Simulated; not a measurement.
# Co2TaGa, PBE: a self-consistent calculation at fixed positions

Program: an electronic-structure code (development build), plane waves with its own PAW datasets. The cell is strained, with displaced atoms. It was generated, and needn't be a real material.

## Input

Lengths are in Å, energies in eV and positions fractional. Keys for the starting density, mixing and convergence are left out.

```yaml
crystal:
  lattice:
    - [-0.045818, 2.734077, 2.945922]
    - [2.889769, -0.066942, 2.967046]
    - [2.88864, 2.754072, -0.065812]
  atoms:
    - { symbol: Co, position: [0.225635, 0.258777, 0.255271] }
    - { symbol: Co, position: [0.731115, 0.736209, 0.792024] }
    - { symbol: Ta, position: [0.478587, 0.521492, 0.495076] }
    - { symbol: Ga, position: [0.046065, 0.010302, 0.977735] }
kpoints:
  mp_grid: { grid: [5, 5, 5], shift: [0.0, 0.0, 0.5] }
magnetization:
  spin_polarized: false
scf:
  occupations: { method: fermi_dirac }
  lower_state_search: "off"
hamiltonian:
  pseudopotentials: { kind: paw }
  xc: pbe
basis:
  ecutwfc: 420
```

## Result

- Free energy: -23968.1692 eV per cell, -5992.0423 eV per atom (its zero depends on the PAW datasets)
- Energy extrapolated to zero smearing: -23968.1097 eV per cell
- Valence electrons: 60
- k-points at the start of the run: 63
- Spin: not polarised

Electrons near each atom are the smooth valence density's integral over a sphere (radii in Å: Co 1.39, Ta 1.40, Ga 1.40). The spheres may overlap, only waves up to 11 Å⁻¹ are summed, and the values aren't ionic charges.

| Atom | Electrons |
|---|---|
| Co 1 | 17.34 |
| Co 2 | 17.34 |
| Ta 3 | 11.65 |
| Ga 4 | 12.76 |

Long-wave Fourier components of the smooth valence density, as the integral over the cell of the density times exp(-iG·r), in electrons:

| h k l | d, Å | Re | Im |
|---|---|---|---|
| 0 1 0 | 3.372 | 0.35 | 0.36 |
| 0 0 1 | 3.366 | 5.19 | 0.65 |
| 1 0 0 | 3.337 | 2.36 | -3.69 |
| 1 1 1 | 3.267 | 0.44 | -2.26 |
| 1 1 0 | 2.988 | -9.86 | -7.02 |
| 0 1 1 | 2.912 | -9.45 | 3.33 |
| 1 0 1 | 2.776 | -9.60 | 0.00 |
| 1 0 -1 | 2.102 | 29.3 | 2.97 |
| 1 2 1 | 2.069 | 30.1 | -1.96 |
| 0 1 -1 | 2.065 | 29.6 | 1.14 |
| 1 -1 0 | 2.026 | 29.3 | 1.69 |
| 2 1 1 | 2.004 | 28.3 | -0.12 |
| 1 1 2 | 1.993 | 28.8 | -3.03 |
| 1 1 -1 | 1.805 | 0.11 | -3.81 |

This state isn't known to be the ground state. Spin polarisation was switched off, and a magnetic state may lie much lower.
